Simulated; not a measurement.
# Pt2Ni2P2S4, PBE with spin-orbit coupling: a self-consistent calculation at fixed positions

Program: an electronic-structure code (development build), plane waves with its own PAW datasets. The cell is a known structure type with other elements put in, at an estimated volume. It was generated, and needn't be a real material.

## Input

Lengths are in Å, energies in eV and positions fractional. Keys for the starting density, mixing and convergence are left out.

```yaml
crystal:
  lattice:
    - [-5.693077, 0.0, 0.0]
    - [0.0, 0.0, 3.653998]
    - [0.0, 7.722427, 1.826999]
  atoms:
    - { symbol: Pt, position: [0.75, 0.873, 0.36] }
    - { symbol: Pt, position: [0.25, 0.233, 0.64] }
    - { symbol: Ni, position: [0.751, 0.598, 0.908] }
    - { symbol: Ni, position: [0.251, 0.506, 0.092] }
    - { symbol: P, position: [0.133, 0.822, 0.46] }
    - { symbol: P, position: [0.633, 0.282, 0.54] }
    - { symbol: S, position: [0.35, 0.634, 0.832] }
    - { symbol: S, position: [0.85, 0.466, 0.168] }
    - { symbol: S, position: [0.35, 0.934, 0.232] }
    - { symbol: S, position: [0.85, 0.166, 0.768] }
kpoints:
  mp_grid: { grid: [3, 5, 3], shift: [0.0, 0.5, 0.0] }
magnetization:
  noncollinear: true
  spin_orbit: true
scf:
  occupations: { method: cold, width: 0.262 }
hamiltonian:
  pseudopotentials: { kind: paw_fr }
  xc: pbe
basis:
  ecutwfc: 420
```

## Result

- Free energy: -41919.1505 eV per cell, -4191.9151 eV per atom (its zero depends on the PAW datasets)
- Energy extrapolated to zero smearing: -41919.1477 eV per cell
- Valence electrons: 106
- k-points at the start of the run: 23
- Spin: spinor wavefunctions, with every site's spin moment under 0.01 μB

Electrons near each atom are the smooth valence density's integral over a sphere (radii in Å: Pt 1.40, Ni 1.38, P 1.39, S 1.32). The spheres may overlap, only waves up to 11 Å⁻¹ are summed, and the values aren't ionic charges.

| Atom | Electrons |
|---|---|
| Pt 1 | 17.29 |
| Pt 2 | 17.29 |
| Ni 3 | 18.08 |
| Ni 4 | 18.08 |
| P 5 | 5.00 |
| P 6 | 5.00 |
| S 7 | 5.60 |
| S 8 | 5.60 |
| S 9 | 5.61 |
| S 10 | 5.61 |

Long-wave Fourier components of the smooth valence density, as its integral over the cell times exp(-iG·r), in electrons:

| h k l | d, Å | Re | Im |
|---|---|---|---|
| 0 0 1 | 7.722 | 5.85 | 0.00 |
| 1 0 1 | 4.582 | 2.71 | -0.38 |
| 1 0 -1 | 4.582 | -2.71 | 0.38 |
| 0 0 2 | 3.861 | 1.26 | 0.00 |
| 0 1 0 | 3.556 | -16.9 | 5.64 |
| 0 1 1 | 3.556 | -16.9 | 5.64 |
| 1 0 2 | 3.196 | -43.7 | -0.66 |
| 1 0 -2 | 3.196 | 43.7 | 0.66 |
| 1 1 0 | 3.016 | -19.2 | 5.44 |
| 1 1 1 | 3.016 | 19.2 | -5.44 |
| 1 -1 0 | 3.016 | 18.5 | 7.73 |
| 1 -1 -1 | 3.016 | -18.5 | -7.72 |
| 0 1 2 | 2.980 | -40.1 | 13.7 |
| 0 1 -1 | 2.980 | -40.1 | 13.7 |

This state isn't known to be the ground state.
